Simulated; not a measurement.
# RuNb, r2SCAN: a self-consistent calculation at fixed positions

Program: an electronic-structure code (development build), plane waves with its own PAW datasets. The cell is a known structure type with other elements put in, then strained and with its atoms displaced. It was generated, and needn't be a real material.

## Input

Lengths are in Å, energies in eV and positions fractional. Keys for the starting density, mixing and convergence are left out.

```yaml
crystal:
  lattice:
    - [3.277672, 0.064752, -0.047263]
    - [0.064752, 3.129926, 0.042442]
    - [-0.047263, 0.042442, 3.196072]
  atoms:
    - { symbol: Ru, position: [0.015184, 0.018617, 0.010742] }
    - { symbol: Nb, position: [0.484474, 0.466096, 0.512867] }
kpoints:
  mp_grid: { grid: [6, 6, 6], shift: [0.0, 0.0, 0.5] }
magnetization:
  spin_polarized: false
scf:
  occupations: { method: fermi_dirac }
  lower_state_search: "off"
hamiltonian:
  pseudopotentials: { kind: paw }
  xc: r2scan
basis:
  ecutwfc: 500
```

## Result

- Free energy: -10454.7106 eV per cell, -5227.3553 eV per atom (its zero depends on the PAW datasets)
- Energy extrapolated to zero smearing: -10454.6734 eV per cell
- Valence electrons: 29
- k-points at the start of the run: 108
- Spin: not polarised

Electrons near each atom are the smooth valence density's integral over a sphere (radii in Å: Ru 1.40, Nb 1.40). The spheres may overlap, only waves up to 11 Å⁻¹ are summed, and the values aren't ionic charges.

| Atom | Electrons |
|---|---|
| Ru 1 | 15.29 |
| Nb 2 | 11.39 |

Long-wave Fourier components of the smooth valence density, as its integral over the cell times exp(-iG·r), in electrons:

| h k l | d, Å | Re | Im |
|---|---|---|---|
| 1 0 0 | 3.275 | 3.00 | -1.74 |
| 0 0 1 | 3.194 | 3.01 | -0.10 |
| 0 1 0 | 3.127 | 3.07 | -2.71 |
| 1 0 -1 | 2.322 | 11.9 | 0.64 |
| 1 1 0 | 2.309 | 11.5 | -0.06 |
| 0 1 1 | 2.266 | 11.4 | -0.68 |
| 1 0 1 | 2.253 | 11.3 | -1.04 |
| 1 -1 0 | 2.217 | 11.1 | -0.36 |
| 0 1 -1 | 2.204 | 10.9 | 0.93 |
| 1 1 -1 | 1.872 | 2.03 | -1.95 |
| 1 1 1 | 1.871 | 1.73 | -2.12 |
| 1 -1 -1 | 1.856 | 1.80 | 0.55 |
| 1 -1 1 | 1.788 | 1.76 | 0.35 |
| 2 0 0 | 1.637 | 6.03 | -0.27 |

This state isn't known to be the ground state.
